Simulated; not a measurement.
# O4Zr2, PBE: a self-consistent calculation at fixed positions

Program: an electronic-structure code (development build), plane waves with its own PAW datasets. The cell is strained, with displaced atoms. It was generated, and needn't be a real material.

## Input

Lengths are in Å, energies in eV and positions fractional. Keys for the starting density, mixing and convergence are left out.

```yaml
crystal:
  lattice:
    - [3.57275942, 0.01138357, 0.0329477]
    - [0.01138357, 3.52964262, -0.02456496]
    - [0.04753526, -0.03544107, 5.19644216]
  atoms:
    - { symbol: O, position: [0.99966232, 0.49457558, 0.05084824] }
    - { symbol: O, position: [0.98295157, 0.50763558, 0.55008815] }
    - { symbol: O, position: [0.49879859, 0.00419084, 0.4506797] }
    - { symbol: O, position: [0.49332004, 0.00425118, 0.95833564] }
    - { symbol: Zr, position: [0.0008056, 0.00697795, 0.00600781] }
    - { symbol: Zr, position: [0.49814487, 0.50692441, 0.49909626] }
kpoints:
  mp_grid: { grid: [5, 5, 4], shift: [0.5, 0.5, 0.5] }
magnetization:
  spin_polarized: false
scf:
  occupations: { method: fermi_dirac }
  lower_state_search: "off"
hamiltonian:
  pseudopotentials: { kind: paw }
  xc: pbe
basis:
  ecutwfc: 420
```

## Result

- Free energy: -10636.8425 eV per cell, -1772.8071 eV per atom (its zero depends on the PAW datasets)
- Energy extrapolated to zero smearing: -10636.8425 eV per cell
- Valence electrons: 48
- k-points at the start of the run: 50
- Spin: not polarised

Electrons near each atom are the smooth valence density's integral over a sphere (radii in Å: O 0.95, Zr 1.40). The spheres may overlap, only waves up to 11 Å⁻¹ are summed, and the values aren't ionic charges.

| Atom | Electrons |
|---|---|
| O 1 | 6.09 |
| O 2 | 6.04 |
| O 3 | 6.07 |
| O 4 | 6.04 |
| Zr 5 | 12.24 |
| Zr 6 | 12.20 |

Long-wave Fourier components of the smooth valence density, as its integral over the cell times exp(-iG·r), in electrons:

| h k l | d, Å | Re | Im |
|---|---|---|---|
| 0 0 1 | 5.195 | 0.07 | -0.67 |
| 1 0 0 | 3.572 | -0.02 | 0.19 |
| 0 1 0 | 3.529 | 0.01 | -0.20 |
| 1 0 1 | 2.969 | 11.6 | -0.58 |
| 0 1 -1 | 2.938 | 11.8 | -0.49 |
| 1 0 -1 | 2.919 | 11.6 | -0.56 |
| 0 1 1 | 2.901 | 11.4 | -1.22 |
| 0 0 2 | 2.598 | 24.1 | -0.77 |
| 1 1 0 | 2.519 | -6.63 | -0.76 |
| 1 -1 0 | 2.502 | -6.57 | -0.46 |
| 1 -1 1 | 2.275 | 0.17 | 0.48 |
| 1 1 1 | 2.269 | 0.00 | -0.10 |
| 1 1 -1 | 2.264 | -0.11 | -0.12 |
| 1 -1 -1 | 2.235 | -0.32 | 0.42 |

This state isn't known to be the ground state.
